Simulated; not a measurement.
# PuO2, PBEsol +U: a self-consistent calculation at fixed positions

Program: an electronic-structure code (development build), plane waves with its own PAW datasets. The cell is a known structure type with other elements put in, at an estimated volume. It was generated, and needn't be a real material.

## Input

Lengths are in Å, energies in eV and positions fractional. Keys for the starting density, mixing and convergence are left out.

```yaml
crystal:
  lattice:
    - [0.0, 2.70822502, 2.70822502]
    - [2.70822502, 0.0, 2.70822502]
    - [2.70822502, 2.70822502, 0.0]
  atoms:
    - { symbol: Pu, position: [0.0, 0.0, 0.0], spin: 4.0 }
    - { symbol: O, position: [0.25, 0.25, 0.25] }
    - { symbol: O, position: [0.75, 0.75, 0.75] }
kpoints:
  mp_grid: { grid: [6, 6, 6], shift: [0.0, 0.0, 0.0] }
magnetization:
  spin_polarized: true
scf:
  occupations: { method: gaussian, width: 0.0408 }
hamiltonian:
  pseudopotentials: { kind: paw }
  xc: pbesol
  hubbard:
    projectors: all-electron-ortho-atomic
    sites: [{ species: Pu, l: f, u_eff: 5.3 }]
basis:
  ecutwfc: 420
```

## Result

- Free energy: -16003.3686 eV per cell, -5334.4562 eV per atom (its zero depends on the PAW datasets)
- Energy extrapolated to zero smearing: -16003.3686 eV per cell
- Valence electrons: 28
- k-points at the start of the run: 112 (the crystal's symmetry wasn't imposed)
- Spin: collinear
- Total spin moment of the cell: about 4.0 μB

Electrons near each atom are the smooth valence density's integral over a sphere (radii in Å: Pu 1.40, O 0.95). The spheres may overlap, only waves up to 11 Å⁻¹ are summed, and the values aren't ionic charges. The spin moments are the program's own, from other spheres that don't overlap.

| Atom | Electrons | Spin moment, μB |
|---|---|---|
| Pu 1 | 13.16 | 3.69 |
| O 2 | 5.72 | -0.05 |
| O 3 | 5.72 | -0.05 |

Eigenvalues of the Hubbard occupation matrices (spin up; spin down):

- Pu 1 5f: 0.07 0.07 0.19 1.00 1.00 1.00 1.00; 0.02 0.02 0.02 0.03 0.04 0.04 0.11

Long-wave Fourier components of the smooth valence density, as the integral over the cell of the density times exp(-iG·r), in electrons:

| h k l | d, Å | Re | Im |
|---|---|---|---|
| 0 0 1 | 3.127 | 7.73 | 0.00 |
| 0 1 0 | 3.127 | 7.73 | 0.00 |
| 1 0 0 | 3.127 | 7.73 | 0.00 |
| 1 1 1 | 3.127 | 7.73 | 0.00 |
| 0 1 1 | 2.708 | -2.13 | 0.00 |
| 1 0 1 | 2.708 | -2.13 | 0.00 |
| 1 1 0 | 2.708 | -2.13 | 0.00 |
| 1 -1 0 | 1.915 | 8.72 | 0.00 |
| 0 1 -1 | 1.915 | 8.67 | 0.00 |
| 1 0 -1 | 1.915 | 8.67 | 0.00 |
| 1 1 2 | 1.915 | 8.72 | 0.00 |
| 1 2 1 | 1.915 | 8.67 | 0.00 |
| 2 1 1 | 1.915 | 8.67 | 0.00 |
| 0 2 1 | 1.633 | 1.66 | 0.00 |

This state isn't known to be the ground state. An open f shell has many self-consistent states, and a run often ends in a higher one.
